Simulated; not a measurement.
# Pd4Eu2, HSE06: a self-consistent calculation at fixed positions

Program: an electronic-structure code (development build), plane waves with its own PAW datasets. The cell is a known structure type with other elements put in, at an estimated volume. It was generated, and needn't be a real material.

## Input

Lengths are in Å, energies in eV and positions fractional. Keys for the starting density, mixing and convergence are left out.

```yaml
crystal:
  lattice:
    - [0.0, 3.947524, 3.947524]
    - [3.947524, 0.0, 3.947524]
    - [3.947524, 3.947524, 0.0]
  atoms:
    - { symbol: Pd, position: [0.625, 0.625, 0.625], spin: 1.0 }
    - { symbol: Pd, position: [0.125, 0.625, 0.625], spin: 1.0 }
    - { symbol: Pd, position: [0.625, 0.625, 0.125], spin: 1.0 }
    - { symbol: Pd, position: [0.625, 0.125, 0.625], spin: 1.0 }
    - { symbol: Eu, position: [0.0, 0.0, 0.0], spin: 7.0 }
    - { symbol: Eu, position: [0.25, 0.25, 0.25], spin: 7.0 }
kpoints:
  mp_grid: { grid: [2, 2, 2], shift: [0, 0, 0] }
magnetization:
  spin_polarized: true
scf:
  occupations: { method: fermi_dirac }
hamiltonian:
  pseudopotentials: { kind: paw }
  xc: hse06
basis:
  ecutwfc: 420
```

## Result

The hybrid ran on the mesh above. Its free energy and density were then corrected to a 4×4×4 mesh, by adding the change that a PBE run showed between the two meshes.

- Free energy: -45443.5600 eV per cell, -7573.9267 eV per atom (its zero depends on the PAW datasets)
- Valence electrons: 106
- k-points at the start of the run: 3
- Spin: collinear
- Total spin moment of the cell: about 13.8 μB

Electrons near each atom are the smooth valence density's integral over a sphere (radii in Å: Pd 1.40, Eu 1.40). The spheres may overlap, only waves up to 11 Å⁻¹ are summed, and the values aren't ionic charges. The spin moments are the program's own, from other spheres that don't overlap.

| Atom | Electrons | Spin moment, μB |
|---|---|---|
| Pd 1 | 17.34 | -0.06 |
| Pd 2 | 17.34 | -0.06 |
| Pd 3 | 17.34 | -0.06 |
| Pd 4 | 17.34 | -0.06 |
| Eu 5 | 14.85 | 7.00 |
| Eu 6 | 14.85 | 7.00 |

Long-wave Fourier components of the smooth valence density, as its integral over the cell times exp(-iG·r), in electrons:

| h k l | d, Å | Re | Im |
|---|---|---|---|
| 0 1 0 | 4.558 | -8.18 | 8.18 |
| 1 0 0 | 4.558 | -8.18 | 8.18 |
| 1 1 1 | 4.558 | -8.18 | -8.18 |
| 0 0 1 | 4.558 | -8.18 | 8.18 |
| 1 -1 0 | 2.791 | 18.3 | 0.00 |
| 1 2 1 | 2.791 | 18.3 | 0.00 |
| 2 1 1 | 2.791 | 18.3 | 0.00 |
| 0 1 -1 | 2.791 | 18.3 | 0.00 |
| 1 0 -1 | 2.791 | 18.3 | 0.00 |
| 1 1 2 | 2.791 | 18.3 | 0.00 |
| 0 2 1 | 2.380 | 21.0 | 21.0 |
| 1 1 -1 | 2.380 | 21.0 | -21.0 |
| 1 2 0 | 2.380 | 21.0 | 21.0 |
| 1 -1 1 | 2.380 | 21.0 | -21.0 |

This state isn't known to be the ground state.
